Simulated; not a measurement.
# F6IrCs2, r2SCAN: a self-consistent calculation at fixed positions

Program: an electronic-structure code (development build), plane waves with its own PAW datasets. The cell is a known structure type with other elements put in, at an estimated volume. It was generated, and needn't be a real material.

## Input

Lengths are in Å, energies in eV and positions fractional. Keys for the starting density, mixing and convergence are left out.

```yaml
crystal:
  lattice:
    - [0.0, 4.501141, 4.501141]
    - [4.501141, 0.0, 4.501141]
    - [4.501141, 4.501141, 0.0]
  atoms:
    - { symbol: F, position: [0.79, 0.21, 0.21] }
    - { symbol: F, position: [0.21, 0.79, 0.21] }
    - { symbol: F, position: [0.21, 0.79, 0.79] }
    - { symbol: F, position: [0.79, 0.21, 0.79] }
    - { symbol: F, position: [0.21, 0.21, 0.79] }
    - { symbol: F, position: [0.79, 0.79, 0.21] }
    - { symbol: Ir, position: [0.0, 0.0, 0.0] }
    - { symbol: Cs, position: [0.25, 0.25, 0.25] }
    - { symbol: Cs, position: [0.75, 0.75, 0.75] }
kpoints:
  mp_grid: { grid: [4, 4, 4], shift: [0.0, 0.0, 0.0] }
magnetization:
  spin_polarized: false
scf:
  occupations: { method: fermi_dirac }
  lower_state_search: "off"
hamiltonian:
  pseudopotentials: { kind: paw }
  xc: r2scan
basis:
  ecutwfc: 500
```

## Result

- Free energy: -28183.3096 eV per cell, -3131.4788 eV per atom (its zero depends on the PAW datasets)
- Energy extrapolated to zero smearing: -28183.1762 eV per cell
- Valence electrons: 77
- k-points at the start of the run: 8
- Spin: not polarised

Electrons near each atom are the smooth valence density's integral over a sphere (radii in Å: F 0.96, Ir 1.40, Cs 1.40). The spheres may overlap, only waves up to 11 Å⁻¹ are summed, and the values aren't ionic charges.

| Atom | Electrons |
|---|---|
| F 1 | 6.77 |
| F 2 | 6.77 |
| F 3 | 6.77 |
| F 4 | 6.77 |
| F 5 | 6.77 |
| F 6 | 6.77 |
| Ir 7 | 17.07 |
| Cs 8 | 6.68 |
| Cs 9 | 6.68 |

Long-wave Fourier components of the smooth valence density, as the integral over the cell of the density times exp(-iG·r), in electrons:

| h k l | d, Å | Re | Im |
|---|---|---|---|
| 0 0 1 | 5.197 | 23.4 | 0.00 |
| 0 1 0 | 5.197 | 23.4 | 0.00 |
| 1 0 0 | 5.197 | 23.4 | 0.00 |
| 1 1 1 | 5.197 | 23.4 | 0.00 |
| 0 1 1 | 4.501 | 16.6 | 0.00 |
| 1 0 1 | 4.501 | 16.6 | 0.00 |
| 1 1 0 | 4.501 | 16.6 | 0.00 |
| 0 1 -1 | 3.183 | 8.41 | 0.00 |
| 1 0 -1 | 3.183 | 8.41 | 0.00 |
| 1 1 2 | 3.183 | 8.41 | 0.00 |
| 1 2 1 | 3.183 | 8.41 | 0.00 |
| 1 -1 0 | 3.183 | 8.41 | 0.00 |
| 2 1 1 | 3.183 | 8.41 | 0.00 |
| 0 1 2 | 2.714 | 6.86 | 0.00 |

This state isn't known to be the ground state.
